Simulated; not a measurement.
# FeNi, PBEsol with spin-orbit coupling: a self-consistent calculation at fixed positions

Program: an electronic-structure code (development build), plane waves with its own PAW datasets. The cell is a known structure type with other elements put in, at an estimated volume. It was generated, and needn't be a real material.

## Input

Lengths are in Å, energies in eV and positions fractional. Keys for the starting density, mixing and convergence are left out.

```yaml
crystal:
  lattice:
    - [2.89885694, 0.0, 0.0]
    - [0.0, 2.89885694, 0.0]
    - [0.0, 0.0, 2.89885694]
  atoms:
    - { symbol: Fe, position: [0.0, 0.0, 0.0], spin: 2.42, spin_axis: [-0.42138, -0.85982, 0.28836] }
    - { symbol: Ni, position: [0.5, 0.5, 0.5], spin: 1.21, spin_axis: [0.41224, 0.64167, -0.64677] }
kpoints:
  mp_grid: { grid: [6, 6, 6], shift: [0.5, 0.5, 0.5] }
magnetization:
  noncollinear: true
  spin_orbit: true
scf:
  occupations: { method: fermi_dirac }
hamiltonian:
  pseudopotentials: { kind: paw_fr }
  xc: pbesol
basis:
  ecutwfc: 420
```

## Result

The moments were held by a constraint that the input above leaves out: spin_locking {"lock_directions": true}.

- Free energy: -10253.8312 eV per cell, -5126.9156 eV per atom (its zero depends on the PAW datasets)
- Energy extrapolated to zero smearing: -10253.7643 eV per cell
- Valence electrons: 34
- k-points at the start of the run: 108
- Spin: spinor wavefunctions
- Total spin moment of the cell: about (-1.2, -2.5, 0.8) μB

Electrons near each atom are the smooth valence density's integral over a sphere (radii in Å: Fe 1.40, Ni 1.38). The spheres may overlap, only waves up to 11 Å⁻¹ are summed, and the values aren't ionic charges. The spin moments are the program's own, under a smooth weight round each atom that overlaps its neighbours', so an atom can show some of a neighbour's spin and they needn't add up to the total.

| Atom | Electrons | Spin moment (x, y, z), μB |
|---|---|---|
| Fe 1 | 15.55 | -1.18, -2.40, 0.81 |
| Ni 2 | 17.71 | -0.03, -0.06, 0.02 |

Long-wave Fourier components of the smooth valence density, as the integral over the cell of the density times exp(-iG·r), in electrons:

| h k l | d, Å | Re | Im |
|---|---|---|---|
| 0 0 1 | 2.899 | -2.23 | 0.00 |
| 0 1 0 | 2.899 | -2.23 | 0.00 |
| 1 0 0 | 2.899 | -2.23 | 0.00 |
| 0 1 1 | 2.050 | 19.2 | 0.00 |
| 0 1 -1 | 2.050 | 19.2 | 0.00 |
| 1 0 1 | 2.050 | 19.2 | 0.00 |
| 1 0 -1 | 2.050 | 19.2 | 0.00 |
| 1 1 0 | 2.050 | 19.2 | 0.00 |
| 1 -1 0 | 2.050 | 19.2 | 0.00 |
| 1 1 1 | 1.674 | -1.94 | 0.00 |
| 1 1 -1 | 1.674 | -1.94 | 0.00 |
| 1 -1 1 | 1.674 | -1.94 | 0.00 |
| 1 -1 -1 | 1.674 | -1.94 | 0.00 |
| 0 0 2 | 1.449 | 13.1 | 0.00 |
